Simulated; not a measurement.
# Tb2Sb2, PBE: a self-consistent calculation at fixed positions

Program: an electronic-structure code (development build), plane waves with its own PAW datasets. The cell is disordered. It was generated, and needn't be a real material.

## Input

Lengths are in Å, energies in eV and positions fractional. Keys for the starting density, mixing and convergence are left out.

```yaml
crystal:
  lattice:
    - [4.779151, 0.799936, 0.093137]
    - [0.995815, 5.745127, 0.657088]
    - [0.063473, -0.173746, 4.748879]
  atoms:
    - { symbol: Tb, position: [0.868981, 0.763084, 0.204201] }
    - { symbol: Tb, position: [0.980415, 0.206661, 0.699631] }
    - { symbol: Sb, position: [0.48587, 0.318845, 0.230629] }
    - { symbol: Sb, position: [0.330125, 0.60007, 0.707596] }
kpoints:
  mp_grid: { grid: [4, 3, 4], shift: [0.0, 0.5, 0.0] }
magnetization:
  spin_polarized: false
scf:
  occupations: { method: fermi_dirac }
  lower_state_search: "off"
hamiltonian:
  pseudopotentials: { kind: paw }
  xc: pbe
basis:
  ecutwfc: 420
```

## Result

- Free energy: -32848.6620 eV per cell, -8212.1655 eV per atom (its zero depends on the PAW datasets)
- Energy extrapolated to zero smearing: -32847.8094 eV per cell
- Valence electrons: 68
- k-points at the start of the run: 26
- Spin: not polarised

Electrons near each atom are the smooth valence density's integral over a sphere (radii in Å: Tb 1.40, Sb 1.40). The spheres may overlap, only waves up to 11 Å⁻¹ are summed, and the values aren't ionic charges.

| Atom | Electrons |
|---|---|
| Tb 1 | 16.85 |
| Tb 2 | 16.84 |
| Sb 3 | 13.21 |
| Sb 4 | 13.22 |

Long-wave Fourier components of the smooth valence density, as its integral over the cell times exp(-iG·r), in electrons:

| h k l | d, Å | Re | Im |
|---|---|---|---|
| 0 1 0 | 5.522 | -9.79 | -3.49 |
| 0 0 1 | 4.738 | -2.12 | -0.44 |
| 1 0 0 | 4.573 | 7.64 | 1.48 |
| 1 1 0 | 4.285 | 9.84 | 12.8 |
| 0 1 1 | 3.735 | 10.7 | 3.62 |
| 0 1 -1 | 3.471 | -8.57 | 6.23 |
| 1 0 1 | 3.291 | 13.1 | 12.8 |
| 1 0 -1 | 3.290 | -15.9 | -4.40 |
| 1 1 1 | 3.273 | 18.9 | 23.9 |
| 1 1 -1 | 3.091 | -29.2 | -11.0 |
| 1 -1 0 | 3.060 | 14.2 | 5.49 |
| 1 2 0 | 2.809 | -19.7 | -17.9 |
| 0 2 0 | 2.761 | -22.9 | -5.46 |
| 1 -1 -1 | 2.620 | 32.8 | 3.29 |

This state isn't known to be the ground state.
